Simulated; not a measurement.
# Ni2HfIn, PBE +U: a self-consistent calculation at fixed positions

Program: an electronic-structure code (development build), plane waves with its own PAW datasets. The cell is a known structure type with other elements put in, at an estimated volume. It was generated, and needn't be a real material.

## Input

Lengths are in Å, energies in eV and positions fractional. Keys for the starting density, mixing and convergence are left out.

```yaml
crystal:
  lattice:
    - [0.0, 3.04914755, 3.04914755]
    - [3.04914755, 0.0, 3.04914755]
    - [3.04914755, 3.04914755, 0.0]
  atoms:
    - { symbol: Ni, position: [0.25, 0.25, 0.25], spin: 2.0 }
    - { symbol: Ni, position: [0.75, 0.75, 0.75], spin: 2.0 }
    - { symbol: Hf, position: [0.0, 0.0, 0.0], spin: 0.0 }
    - { symbol: In, position: [0.5, 0.5, 0.5], spin: 0.0 }
kpoints:
  mp_grid: { grid: [5, 5, 5], shift: [0.0, 0.0, 0.0] }
magnetization:
  spin_polarized: true
scf:
  occupations: { method: cold, width: 0.0826 }
hamiltonian:
  pseudopotentials: { kind: paw }
  xc: pbe
  hubbard:
    projectors: all-electron-ortho-atomic
    sites: [{ species: Ni, l: d, u_eff: 6.53 }]
basis:
  ecutwfc: 420
```

## Result

- Free energy: -32994.1592 eV per cell, -8248.5398 eV per atom (its zero depends on the PAW datasets)
- Energy extrapolated to zero smearing: -32994.1600 eV per cell
- Valence electrons: 75
- k-points at the start of the run: 63 (the crystal's symmetry wasn't imposed)
- Spin: collinear
- Total spin moment of the cell: about 0.9 μB

Electrons near each atom are the smooth valence density's integral over a sphere (radii in Å: Ni 1.38, Hf 1.40, In 1.40). The spheres may overlap, only waves up to 11 Å⁻¹ are summed, and the values aren't ionic charges. The spin moments are the program's own, from other spheres that don't overlap.

| Atom | Electrons | Spin moment, μB |
|---|---|---|
| Ni 1 | 17.86 | 0.89 |
| Ni 2 | 18.06 | 0.08 |
| Hf 3 | 24.24 | -0.03 |
| In 4 | 11.98 | 0.00 |

Long-wave Fourier components of the smooth valence density, as its integral over the cell times exp(-iG·r), in electrons:

| h k l | d, Å | Re | Im |
|---|---|---|---|
| 0 1 0 | 3.521 | 10.5 | 0.14 |
| 1 0 0 | 3.521 | 10.5 | 0.14 |
| 0 0 1 | 3.521 | 10.5 | 0.14 |
| 1 1 1 | 3.521 | 10.5 | -0.14 |
| 0 1 1 | 3.049 | -2.35 | 0.00 |
| 1 0 1 | 3.049 | -2.35 | 0.00 |
| 1 1 0 | 3.049 | -2.42 | 0.00 |
| 1 -1 0 | 2.156 | 40.7 | 0.00 |
| 0 1 -1 | 2.156 | 40.8 | 0.00 |
| 1 0 -1 | 2.156 | 40.8 | 0.00 |
| 1 2 1 | 2.156 | 40.8 | 0.00 |
| 2 1 1 | 2.156 | 40.8 | 0.00 |
| 1 1 2 | 2.156 | 40.7 | 0.00 |
| 0 2 1 | 1.839 | 6.77 | -0.08 |

This state isn't known to be the ground state.
